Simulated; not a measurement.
# Pd3Nd, PBE: a self-consistent calculation at fixed positions

Program: an electronic-structure code (development build), plane waves with its own PAW datasets. The cell matches entry 1522672 of the Crystallography Open Database, at 1.039 times its volume per atom.

## Input

Lengths are in Å, energies in eV and positions fractional. Keys for the starting density, mixing and convergence are left out.

```yaml
crystal:
  lattice:
    - [4.18243038, 0.0, 0.0]
    - [0.0, 4.18243038, 0.0]
    - [0.0, 0.0, 4.18243038]
  atoms:
    - { symbol: Pd, position: [0.0, 0.5, 0.5], spin: 1.0 }
    - { symbol: Pd, position: [0.5, 0.0, 0.5], spin: 1.0 }
    - { symbol: Pd, position: [0.5, 0.5, 0.0], spin: 1.0 }
    - { symbol: Nd, position: [0.0, 0.0, 0.0], spin: 3.0 }
kpoints:
  mp_grid: { grid: [4, 4, 4], shift: [0.5, 0.5, 0.5] }
magnetization:
  spin_polarized: true
scf:
  occupations: { method: fermi_dirac, width: 0.0557 }
hamiltonian:
  pseudopotentials: { kind: paw }
  xc: pbe
basis:
  ecutwfc: 420
```

## Result

- Free energy: -28252.4365 eV per cell, -7063.1091 eV per atom (its zero depends on the PAW datasets)
- Energy extrapolated to zero smearing: -28252.4138 eV per cell
- Valence electrons: 68
- k-points at the start of the run: 32 (the crystal's symmetry wasn't imposed)
- Spin: collinear
- Total spin moment of the cell: about 2.9 μB

Electrons near each atom are the smooth valence density's integral over a sphere (radii in Å: Pd 1.40, Nd 1.40). The spheres may overlap, only waves up to 11 Å⁻¹ are summed, and the values aren't ionic charges. The spin moments are the program's own, from other spheres that don't overlap.

| Atom | Electrons | Spin moment, μB |
|---|---|---|
| Pd 1 | 17.27 | -0.05 |
| Pd 2 | 17.27 | -0.05 |
| Pd 3 | 17.27 | -0.05 |
| Nd 4 | 11.67 | 2.97 |

Long-wave Fourier components of the smooth valence density, as its integral over the cell times exp(-iG·r), in electrons:

| h k l | d, Å | Re | Im |
|---|---|---|---|
| 0 0 1 | 4.182 | -5.17 | 0.00 |
| 0 1 0 | 4.182 | -5.18 | 0.00 |
| 1 0 0 | 4.182 | -5.17 | 0.00 |
| 0 1 1 | 2.957 | -5.09 | 0.00 |
| 0 1 -1 | 2.957 | -5.10 | 0.00 |
| 1 0 1 | 2.957 | -5.09 | 0.00 |
| 1 0 -1 | 2.957 | -5.09 | 0.00 |
| 1 1 0 | 2.957 | -5.09 | 0.00 |
| 1 -1 0 | 2.957 | -5.09 | 0.00 |
| 1 1 1 | 2.415 | 33.1 | 0.00 |
| 1 1 -1 | 2.415 | 33.1 | 0.00 |
| 1 -1 1 | 2.415 | 33.1 | 0.00 |
| 1 -1 -1 | 2.415 | 33.1 | 0.00 |
| 0 0 2 | 2.091 | 27.2 | 0.00 |

This state isn't known to be the ground state. An open f shell has many self-consistent states, and a run often ends in a higher one.
